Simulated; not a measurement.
# Pt3S4Cs2, PBE: a self-consistent calculation at fixed positions

Program: an electronic-structure code (development build), plane waves with its own PAW datasets. The cell is strained, with displaced atoms. It was generated, and needn't be a real material.

## Input

Lengths are in Å, energies in eV and positions fractional. Keys for the starting density, mixing and convergence are left out.

```yaml
crystal:
  lattice:
    - [-5.596157, -0.023074, 3.342888]
    - [5.519493, 0.073628, 3.212596]
    - [0.022218, 6.838919, 3.331539]
  atoms:
    - { symbol: Pt, position: [0.990704, 0.989217, 0.021193] }
    - { symbol: S, position: [0.720711, 0.038092, 0.232351] }
    - { symbol: S, position: [0.314378, 0.964724, 0.753052] }
    - { symbol: S, position: [0.929798, 0.281396, 0.765019] }
    - { symbol: S, position: [0.055971, 0.691559, 0.221423] }
    - { symbol: Pt, position: [0.010624, 0.499203, 0.981503] }
    - { symbol: Pt, position: [0.517617, 0.032227, 0.99409] }
    - { symbol: Cs, position: [0.67805, 0.654169, 0.680791] }
    - { symbol: Cs, position: [0.358365, 0.357359, 0.323546] }
kpoints:
  mp_grid: { grid: [4, 4, 3], shift: [0.0, 0.5, 0.0] }
magnetization:
  spin_polarized: false
scf:
  occupations: { method: gaussian, width: 0.2417 }
  lower_state_search: "off"
hamiltonian:
  pseudopotentials: { kind: paw }
  xc: pbe
basis:
  ecutwfc: 420
```

## Result

- Free energy: -52524.6326 eV per cell, -5836.0703 eV per atom (its zero depends on the PAW datasets)
- Energy extrapolated to zero smearing: -52524.6324 eV per cell
- Valence electrons: 96
- k-points at the start of the run: 24
- Spin: not polarised

Electrons near each atom are the smooth valence density's integral over a sphere (radii in Å: Pt 1.40, S 1.32, Cs 1.40). The spheres may overlap, only waves up to 11 Å⁻¹ are summed, and the values aren't ionic charges.

| Atom | Electrons |
|---|---|
| Pt 1 | 16.94 |
| S 2 | 5.39 |
| S 3 | 5.25 |
| S 4 | 5.42 |
| S 5 | 5.34 |
| Pt 6 | 16.97 |
| Pt 7 | 16.99 |
| Cs 8 | 6.69 |
| Cs 9 | 6.69 |

Long-wave Fourier components of the smooth valence density, as the integral over the cell of the density times exp(-iG·r), in electrons:

| h k l | d, Å | Re | Im |
|---|---|---|---|
| 0 0 1 | 6.812 | 44.4 | 0.53 |
| 1 -1 0 | 5.556 | -13.5 | -0.73 |
| 1 0 1 | 5.270 | 15.0 | 0.76 |
| 1 0 0 | 5.253 | 14.5 | 2.95 |
| 0 1 1 | 5.211 | 16.1 | -3.98 |
| 0 1 0 | 5.129 | 13.9 | -2.10 |
| 1 -1 -1 | 4.344 | -20.3 | 4.51 |
| 1 -1 1 | 4.268 | -17.6 | -4.44 |
| 0 1 2 | 3.564 | 17.2 | -7.52 |
| 1 0 2 | 3.561 | 16.0 | -2.06 |
| 1 0 -1 | 3.545 | 16.9 | 2.15 |
| 0 1 -1 | 3.486 | 14.7 | 0.35 |
| 0 0 2 | 3.406 | 18.5 | -0.49 |
| 1 1 1 | 3.277 | 7.28 | 1.95 |

This state isn't known to be the ground state.
